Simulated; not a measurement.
# La3Sn3Rh3, PBE: a self-consistent calculation at fixed positions

Program: an electronic-structure code (development build), plane waves with its own PAW datasets. The cell is a known structure type with other elements put in, then strained and with its atoms displaced. It was generated, and needn't be a real material.

## Input

Lengths are in Å, energies in eV and positions fractional. Keys for the starting density, mixing and convergence are left out.

```yaml
crystal:
  lattice:
    - [4.053882, 6.880312, -0.06184]
    - [-4.093159, 6.902989, 0.029583]
    - [-0.044491, -0.009063, 3.959966]
  atoms:
    - { symbol: La, position: [0.403804, 0.587149, 0.013059] }
    - { symbol: La, position: [0.614858, 0.000992, 0.977798] }
    - { symbol: La, position: [0.031317, 0.386635, 0.083704] }
    - { symbol: Sn, position: [0.76268, 0.242875, 0.550044] }
    - { symbol: Sn, position: [0.267828, 0.998777, 0.449671] }
    - { symbol: Sn, position: [0.971742, 0.719627, 0.492571] }
    - { symbol: Rh, position: [0.34423, 0.342254, 0.48342] }
    - { symbol: Rh, position: [0.659062, 0.681654, 0.540663] }
    - { symbol: Rh, position: [0.000539, 0.006391, 0.067549] }
kpoints:
  mp_grid: { grid: [3, 3, 5], shift: [0.5, 0.5, 0.0] }
magnetization:
  spin_polarized: false
scf:
  occupations: { method: fermi_dirac }
  lower_state_search: "off"
hamiltonian:
  pseudopotentials: { kind: paw }
  xc: pbe
basis:
  ecutwfc: 420
```

## Result

- Free energy: -56037.8128 eV per cell, -6226.4236 eV per atom (its zero depends on the PAW datasets)
- Energy extrapolated to zero smearing: -56037.7121 eV per cell
- Valence electrons: 126
- k-points at the start of the run: 23
- Spin: not polarised

Electrons near each atom are the smooth valence density's integral over a sphere (radii in Å: La 1.40, Sn 1.40, Rh 1.40). The spheres may overlap, only waves up to 11 Å⁻¹ are summed, and the values aren't ionic charges.

| Atom | Electrons |
|---|---|
| La 1 | 8.23 |
| La 2 | 8.27 |
| La 3 | 8.31 |
| Sn 4 | 12.29 |
| Sn 5 | 12.32 |
| Sn 6 | 12.33 |
| Rh 7 | 16.22 |
| Rh 8 | 16.16 |
| Rh 9 | 16.21 |

Long-wave Fourier components of the smooth valence density, as its integral over the cell times exp(-iG·r), in electrons:

| h k l | d, Å | Re | Im |
|---|---|---|---|
| 0 1 0 | 7.030 | 5.76 | -0.85 |
| 1 0 0 | 6.995 | 5.04 | 1.46 |
| 1 1 0 | 6.891 | 2.25 | 1.38 |
| 1 -1 0 | 4.073 | 22.1 | -2.38 |
| 1 2 0 | 4.011 | 21.7 | -18.3 |
| 2 1 0 | 3.992 | 15.3 | 6.18 |
| 0 0 1 | 3.959 | -25.8 | -6.58 |
| 0 2 0 | 3.515 | -1.09 | -2.73 |
| 2 0 0 | 3.498 | 0.13 | 4.57 |
| 1 0 -1 | 3.478 | 22.1 | 6.56 |
| 0 1 1 | 3.475 | 10.3 | -6.83 |
| 2 2 0 | 3.446 | 0.03 | -3.71 |
| 1 1 -1 | 3.440 | 15.3 | 1.71 |
| 1 1 1 | 3.426 | 14.3 | -1.44 |

This state isn't known to be the ground state.
